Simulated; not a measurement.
# H8Na2Ga2, r2SCAN: a self-consistent calculation at fixed positions

Program: an electronic-structure code (development build), plane waves with its own PAW datasets. The cell matches entry 1536153 of the Crystallography Open Database, at 0.977 times its volume per atom.

## Input

Lengths are in Å, energies in eV and positions fractional. Keys for the starting density, mixing and convergence are left out.

```yaml
crystal:
  lattice:
    - [3.484744, 3.203704, 0.0]
    - [3.484744, -3.203704, 0.0]
    - [0.0, 0.0, -6.991018]
  atoms:
    - { symbol: H, position: [0.1744, 0.1998, 0.75] }
    - { symbol: H, position: [0.8256, 0.8002, 0.25] }
    - { symbol: H, position: [0.1998, 0.1744, 0.25] }
    - { symbol: H, position: [0.8002, 0.8256, 0.75] }
    - { symbol: H, position: [0.6911, 0.3089, 0.572] }
    - { symbol: H, position: [0.3089, 0.6911, 0.072] }
    - { symbol: H, position: [0.3089, 0.6911, 0.428] }
    - { symbol: H, position: [0.6911, 0.3089, 0.928] }
    - { symbol: Na, position: [0.3534, 0.6466, 0.75] }
    - { symbol: Na, position: [0.6466, 0.3534, 0.25] }
    - { symbol: Ga, position: [0.839, 0.161, 0.75] }
    - { symbol: Ga, position: [0.161, 0.839, 0.25] }
kpoints:
  mp_grid: { grid: [4, 4, 3], shift: [0.0, 0.0, 0.0] }
magnetization:
  spin_polarized: false
scf:
  occupations: { method: fermi_dirac }
  lower_state_search: "off"
hamiltonian:
  pseudopotentials: { kind: paw }
  xc: r2scan
basis:
  ecutwfc: 500
```

## Result

- Free energy: -10687.2683 eV per cell, -890.6057 eV per atom (its zero depends on the PAW datasets)
- Energy extrapolated to zero smearing: -10687.2683 eV per cell
- Valence electrons: 52
- k-points at the start of the run: 14
- Spin: not polarised

Electrons near each atom are the smooth valence density's integral over a sphere (radii in Å: H 0.66, Na 1.40, Ga 1.40). The spheres may overlap, only waves up to 11 Å⁻¹ are summed, and the values aren't ionic charges.

| Atom | Electrons |
|---|---|
| H 1 | 0.68 |
| H 2 | 0.68 |
| H 3 | 0.68 |
| H 4 | 0.68 |
| H 5 | 0.71 |
| H 6 | 0.71 |
| H 7 | 0.71 |
| H 8 | 0.71 |
| Na 9 | 8.20 |
| Na 10 | 8.20 |
| Ga 11 | 12.59 |
| Ga 12 | 12.59 |

Long-wave Fourier components of the smooth valence density, as its integral over the cell times exp(-iG·r), in electrons:

| h k l | d, Å | Re | Im |
|---|---|---|---|
| 0 1 0 | 4.717 | 2.44 | 0.00 |
| 1 0 0 | 4.717 | 2.44 | 0.00 |
| 0 1 1 | 3.910 | 7.35 | 0.00 |
| 0 1 -1 | 3.910 | -7.35 | 0.00 |
| 1 0 1 | 3.910 | -7.35 | 0.00 |
| 1 0 -1 | 3.910 | 7.35 | 0.00 |
| 0 0 2 | 3.495 | -34.8 | 0.00 |
| 1 1 0 | 3.485 | 34.5 | 0.00 |
| 1 -1 0 | 3.204 | -11.1 | 0.00 |
| 1 -1 1 | 2.913 | -28.3 | 0.00 |
| 1 -1 -1 | 2.913 | 28.3 | 0.00 |
| 0 1 2 | 2.808 | -3.18 | 0.00 |
| 0 1 -2 | 2.808 | -3.18 | 0.00 |
| 1 0 2 | 2.808 | -3.18 | 0.00 |

This state isn't known to be the ground state.
